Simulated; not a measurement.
# V2O2Cl2, a composed functional: a self-consistent calculation at fixed positions

Program: an electronic-structure code (development build), plane waves with its own PAW datasets. The cell is a known structure type with other elements put in, at an estimated volume. It was generated, and needn't be a real material.

## Input

Lengths are in Å, energies in eV and positions fractional. Keys for the starting density, mixing and convergence are left out.

```yaml
crystal:
  lattice:
    - [3.685685, 0.0, 0.0]
    - [0.0, 3.393711, 0.0]
    - [0.0, 0.0, 8.30082]
  atoms:
    - { symbol: V, position: [0.25, 0.75, 0.1108], spin: 2.0 }
    - { symbol: V, position: [0.75, 0.25, 0.8892], spin: 2.0 }
    - { symbol: O, position: [0.25, 0.25, 0.945] }
    - { symbol: O, position: [0.75, 0.75, 0.055] }
    - { symbol: Cl, position: [0.25, 0.25, 0.328] }
    - { symbol: Cl, position: [0.75, 0.75, 0.672] }
kpoints:
  mp_grid: { grid: [5, 5, 2], shift: [0, 0, 0] }
magnetization:
  spin_polarized: true
scf:
  occupations: { method: gaussian, width: 0.095 }
hamiltonian:
  pseudopotentials: { kind: paw }
  xc:
    exchange: pbe
    correlation: pbe
    exx: { coeff: 0.154, omega: 0.18 }
basis:
  ecutwfc: 420
```

## Result

- Free energy: -9124.4355 eV per cell, -1520.7392 eV per atom (its zero depends on the PAW datasets)
- Energy extrapolated to zero smearing: -9124.4355 eV per cell
- Valence electrons: 52
- k-points at the start of the run: 18
- Spin: collinear
- Total spin moment of the cell: about 4.0 μB

Electrons near each atom are the smooth valence density's integral over a sphere (radii in Å: V 1.40, O 0.95, Cl 1.28). The spheres may overlap, only waves up to 11 Å⁻¹ are summed, and the values aren't ionic charges. The spin moments are the program's own, from other spheres that don't overlap.

| Atom | Electrons | Spin moment, μB |
|---|---|---|
| V 1 | 12.50 | 1.49 |
| V 2 | 12.50 | 1.49 |
| O 3 | 5.80 | 0.01 |
| O 4 | 5.80 | 0.01 |
| Cl 5 | 6.22 | -0.01 |
| Cl 6 | 6.22 | -0.01 |

Long-wave Fourier components of the smooth valence density, as its integral over the cell times exp(-iG·r), in electrons:

| h k l | d, Å | Re | Im |
|---|---|---|---|
| 0 0 1 | 8.301 | 23.2 | 0.00 |
| 0 0 2 | 4.150 | 6.04 | 0.00 |
| 1 0 1 | 3.369 | -15.2 | 0.00 |
| 1 0 -1 | 3.369 | 15.2 | 0.00 |
| 0 1 1 | 3.141 | 7.27 | 0.00 |
| 0 1 -1 | 3.141 | -7.27 | 0.00 |
| 0 0 3 | 2.767 | 2.83 | 0.00 |
| 1 0 2 | 2.756 | -4.88 | 0.00 |
| 1 0 -2 | 2.756 | 4.88 | 0.00 |
| 0 1 2 | 2.627 | 24.5 | 0.00 |
| 0 1 -2 | 2.627 | -24.5 | 0.00 |
| 1 1 0 | 2.497 | 1.37 | 0.00 |
| 1 -1 0 | 2.497 | -1.37 | 0.00 |
| 1 1 1 | 2.391 | 5.59 | 0.00 |

This state isn't known to be the ground state.
